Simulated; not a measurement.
# Ir4Sr2, a composed functional: a self-consistent calculation at fixed positions

Program: an electronic-structure code (development build), plane waves with its own PAW datasets. The cell is a slab in vacuum. It was generated, and needn't be a real material.

## Input

Lengths are in Å, energies in eV and positions fractional. Keys for the starting density, mixing and convergence are left out.

```yaml
crystal:
  lattice:
    - [5.592999, 0.0, 0.0]
    - [0.10596, 5.536309, 0.0]
    - [0.0, 0.0, 12.827929]
  atoms:
    - { symbol: Ir, position: [0.066691, 0.190908, 0.264836] }
    - { symbol: Ir, position: [0.584054, 0.190332, 0.26138] }
    - { symbol: Ir, position: [0.814882, 0.445733, 0.111604] }
    - { symbol: Ir, position: [0.823465, 0.943568, 0.114867] }
    - { symbol: Sr, position: [0.320759, 0.702875, 0.197131] }
    - { symbol: Sr, position: [0.320644, 0.201527, 0.033607] }
kpoints:
  mp_grid: { grid: [3, 3, 1], shift: [0.0, 0.5, 0.0] }
magnetization:
  spin_polarized: false
scf:
  occupations: { method: gaussian, width: 0.0102 }
  lower_state_search: "off"
hamiltonian:
  pseudopotentials: { kind: paw }
  xc:
    exchange: { pbe: { weight: 1.0, kappa: 1.094, mu: 0.2289 } }
    correlation: lyp
basis:
  ecutwfc: 420
```

## Result

- Free energy: -54876.4123 eV per cell, -9146.0687 eV per atom (its zero depends on the PAW datasets)
- Energy extrapolated to zero smearing: -54876.4106 eV per cell
- Valence electrons: 88
- k-points at the start of the run: 5
- Spin: not polarised

Electrons near each atom are the smooth valence density's integral over a sphere (radii in Å: Ir 1.40, Sr 1.40). The spheres may overlap, only waves up to 11 Å⁻¹ are summed, and the values aren't ionic charges.

| Atom | Electrons |
|---|---|
| Ir 1 | 15.70 |
| Ir 2 | 15.73 |
| Ir 3 | 15.72 |
| Ir 4 | 15.75 |
| Sr 5 | 8.08 |
| Sr 6 | 8.04 |

Long-wave Fourier components of the smooth valence density, as its integral over the cell times exp(-iG·r), in electrons:

| h k l | d, Å | Re | Im |
|---|---|---|---|
| 0 0 1 | 12.828 | 34.5 | -65.4 |
| 0 0 2 | 6.414 | -24.1 | -33.3 |
| 1 0 0 | 5.592 | 6.54 | 14.3 |
| 0 1 0 | 5.536 | 10.5 | -26.6 |
| 1 0 1 | 5.126 | 14.9 | 6.17 |
| 1 0 -1 | 5.126 | -5.69 | 15.7 |
| 0 1 1 | 5.083 | -20.4 | -11.0 |
| 0 1 -1 | 5.083 | 21.1 | 6.59 |
| 0 0 3 | 4.276 | -7.86 | 2.84 |
| 1 0 2 | 4.215 | 17.6 | -5.41 |
| 1 0 -2 | 4.215 | -16.0 | 8.78 |
| 0 1 2 | 4.191 | -1.29 | 14.8 |
| 0 1 -2 | 4.191 | -11.7 | 11.1 |
| 1 1 0 | 3.973 | 1.71 | -0.25 |

This state isn't known to be the ground state.
